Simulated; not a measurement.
# Au3Li, PBE: a self-consistent calculation at fixed positions

Program: an electronic-structure code (development build), plane waves with its own PAW datasets. The cell is disordered. It was generated, and needn't be a real material.

## Input

Lengths are in Å, energies in eV and positions fractional. Keys for the starting density, mixing and convergence are left out.

```yaml
crystal:
  lattice:
    - [4.569922, -0.157873, -0.768372]
    - [-0.175958, 3.128175, 0.957002]
    - [0.66354, -2.451008, 3.646921]
  atoms:
    - { symbol: Au, position: [0.399687, 0.852776, 0.664399] }
    - { symbol: Au, position: [0.722155, 0.841241, 0.179939] }
    - { symbol: Au, position: [0.163784, 0.418212, 0.098265] }
    - { symbol: Li, position: [0.870771, 0.528535, 0.615555] }
kpoints:
  mp_grid: { grid: [4, 6, 4], shift: [0.5, 0.0, 0.5] }
magnetization:
  spin_polarized: false
scf:
  occupations: { method: fermi_dirac }
  lower_state_search: "off"
hamiltonian:
  pseudopotentials: { kind: paw }
  xc: pbe
basis:
  ecutwfc: 420
```

## Result

- Free energy: -39652.7685 eV per cell, -9913.1921 eV per atom (its zero depends on the PAW datasets)
- Energy extrapolated to zero smearing: -39652.7535 eV per cell
- Valence electrons: 60
- k-points at the start of the run: 48
- Spin: not polarised

Electrons near each atom are the smooth valence density's integral over a sphere (radii in Å: Au 1.40, Li 1.40). The spheres may overlap, only waves up to 11 Å⁻¹ are summed, and the values aren't ionic charges.

| Atom | Electrons |
|---|---|
| Au 1 | 18.02 |
| Au 2 | 18.04 |
| Au 3 | 18.05 |
| Li 4 | 3.28 |

Long-wave Fourier components of the smooth valence density, as its integral over the cell times exp(-iG·r), in electrons:

| h k l | d, Å | Re | Im |
|---|---|---|---|
| 1 0 0 | 4.595 | -5.51 | -5.35 |
| 0 0 1 | 4.246 | 9.05 | -7.73 |
| 1 0 -1 | 3.134 | -1.76 | 8.54 |
| 0 1 0 | 3.103 | 1.41 | 14.2 |
| 1 0 1 | 3.103 | 18.2 | -9.97 |
| 0 1 -1 | 2.952 | -5.05 | -10.4 |
| 1 -1 0 | 2.744 | -3.67 | 19.7 |
| 1 -1 1 | 2.628 | 19.3 | -4.81 |
| 1 1 0 | 2.429 | -18.2 | -2.10 |
| 1 1 -1 | 2.361 | -23.0 | -0.62 |
| 2 0 0 | 2.297 | -9.68 | -0.79 |
| 0 1 1 | 2.215 | -7.32 | -0.59 |
| 0 0 2 | 2.123 | -5.89 | -21.6 |
| 1 -1 -1 | 2.077 | -1.45 | 19.7 |

This state isn't known to be the ground state.
